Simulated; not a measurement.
# Ba2F2Zn2Sb2, r2SCAN: a self-consistent calculation at fixed positions

Program: an electronic-structure code (development build), plane waves with its own PAW datasets. The cell matches entry 7203813 of the Crystallography Open Database, at 1.022 times its volume per atom.

## Input

Lengths are in Å, energies in eV and positions fractional. Keys for the starting density, mixing and convergence are left out.

```yaml
crystal:
  lattice:
    - [4.470768, 0.0, 0.0]
    - [0.0, 4.470768, 0.0]
    - [0.0, 0.0, 9.850335]
  atoms:
    - { symbol: Ba, position: [0.75, 0.75, 0.35079] }
    - { symbol: Ba, position: [0.25, 0.25, 0.64921] }
    - { symbol: F, position: [0.25, 0.75, 0.5] }
    - { symbol: F, position: [0.75, 0.25, 0.5] }
    - { symbol: Zn, position: [0.25, 0.75, 0.0] }
    - { symbol: Zn, position: [0.75, 0.25, 0.0] }
    - { symbol: Sb, position: [0.25, 0.25, 0.16604] }
    - { symbol: Sb, position: [0.75, 0.75, 0.83396] }
kpoints:
  mp_grid: { grid: [4, 4, 2], shift: [0.5, 0.5, 0.0] }
magnetization:
  spin_polarized: false
scf:
  occupations: { method: fermi_dirac }
  lower_state_search: "off"
hamiltonian:
  pseudopotentials: { kind: paw }
  xc: r2scan
basis:
  ecutwfc: 500
```

## Result

- Free energy: -33208.4083 eV per cell, -4151.0510 eV per atom (its zero depends on the PAW datasets)
- Energy extrapolated to zero smearing: -33208.4082 eV per cell
- Valence electrons: 88
- k-points at the start of the run: 6
- Spin: not polarised

Electrons near each atom are the smooth valence density's integral over a sphere (radii in Å: Ba 1.40, F 0.96, Zn 1.40, Sb 1.40). The spheres may overlap, only waves up to 11 Å⁻¹ are summed, and the values aren't ionic charges.

| Atom | Electrons |
|---|---|
| Ba 1 | 7.34 |
| Ba 2 | 7.34 |
| F 3 | 6.73 |
| F 4 | 6.73 |
| Zn 5 | 11.15 |
| Zn 6 | 11.15 |
| Sb 7 | 13.21 |
| Sb 8 | 13.21 |

Long-wave Fourier components of the smooth valence density, as its integral over the cell times exp(-iG·r), in electrons:

| h k l | d, Å | Re | Im |
|---|---|---|---|
| 0 0 1 | 9.850 | 13.1 | 0.00 |
| 0 0 2 | 4.925 | 17.8 | 0.00 |
| 0 1 1 | 4.071 | -10.7 | 0.00 |
| 0 1 -1 | 4.071 | 10.7 | 0.00 |
| 1 0 1 | 4.071 | -10.7 | 0.00 |
| 1 0 -1 | 4.071 | 10.7 | 0.00 |
| 0 1 2 | 3.310 | -24.5 | 0.00 |
| 0 1 -2 | 3.310 | 24.5 | 0.00 |
| 1 0 2 | 3.310 | -24.5 | 0.00 |
| 1 0 -2 | 3.310 | 24.5 | 0.00 |
| 0 0 3 | 3.283 | -5.56 | 0.00 |
| 1 1 0 | 3.161 | 2.66 | 0.00 |
| 1 -1 0 | 3.161 | -2.66 | 0.00 |
| 1 1 1 | 3.010 | 0.88 | 0.00 |

This state isn't known to be the ground state.
